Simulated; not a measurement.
# In5CoHo, PBE: a self-consistent calculation at fixed positions

Program: an electronic-structure code (development build), plane waves with its own PAW datasets. The cell is disordered. It was generated, and needn't be a real material.

## Input

Lengths are in Å, energies in eV and positions fractional. Keys for the starting density, mixing and convergence are left out.

```yaml
crystal:
  lattice:
    - [6.347931, 0.538188, 0.046012]
    - [0.407376, 4.898862, 0.408985]
    - [-0.262689, -0.175814, 5.211969]
  atoms:
    - { symbol: In, position: [0.206125, 0.356549, 0.82348] }
    - { symbol: In, position: [0.274342, 0.483345, 0.320214] }
    - { symbol: In, position: [0.822504, 0.319436, 0.567907] }
    - { symbol: In, position: [0.634961, 0.196099, 0.10678] }
    - { symbol: Co, position: [0.873486, 0.600014, 0.08363] }
    - { symbol: In, position: [0.076482, 0.028161, 0.215445] }
    - { symbol: Ho, position: [0.488518, 0.803563, 0.721172] }
kpoints:
  mp_grid: { grid: [3, 4, 4], shift: [0.0, 0.5, 0.0] }
magnetization:
  spin_polarized: false
scf:
  occupations: { method: fermi_dirac }
  lower_state_search: "off"
hamiltonian:
  pseudopotentials: { kind: paw }
  xc: pbe
basis:
  ecutwfc: 420
```

## Result

- Free energy: -44430.2712 eV per cell, -6347.1816 eV per atom (its zero depends on the PAW datasets)
- Energy extrapolated to zero smearing: -44429.8669 eV per cell
- Valence electrons: 103
- k-points at the start of the run: 24
- Spin: not polarised

Electrons near each atom are the smooth valence density's integral over a sphere (radii in Å: In 1.40, Co 1.39, Ho 1.40). The spheres may overlap, only waves up to 11 Å⁻¹ are summed, and the values aren't ionic charges.

| Atom | Electrons |
|---|---|
| In 1 | 11.74 |
| In 2 | 11.71 |
| In 3 | 11.57 |
| In 4 | 11.63 |
| Co 5 | 16.42 |
| In 6 | 11.63 |
| Ho 7 | 18.97 |

Long-wave Fourier components of the smooth valence density, as its integral over the cell times exp(-iG·r), in electrons:

| h k l | d, Å | Re | Im |
|---|---|---|---|
| 1 0 0 | 6.272 | 1.38 | 1.38 |
| 0 0 1 | 5.209 | 11.2 | -2.87 |
| 0 1 0 | 4.857 | -13.9 | -4.78 |
| 1 1 0 | 4.199 | -8.65 | -9.80 |
| 1 0 -1 | 4.118 | 3.82 | 25.8 |
| 1 0 1 | 3.905 | 9.05 | -13.5 |
| 0 1 1 | 3.651 | -9.78 | 3.91 |
| 1 -1 0 | 3.560 | -9.09 | 9.92 |
| 0 1 -1 | 3.461 | 6.08 | 0.31 |
| 1 1 1 | 3.285 | 4.90 | -2.14 |
| 1 1 -1 | 3.253 | -33.4 | 19.5 |
| 2 0 0 | 3.136 | -1.84 | 5.16 |
| 1 -1 -1 | 3.040 | 25.0 | -8.39 |
| 2 1 0 | 2.865 | 6.44 | 2.07 |

This state isn't known to be the ground state.
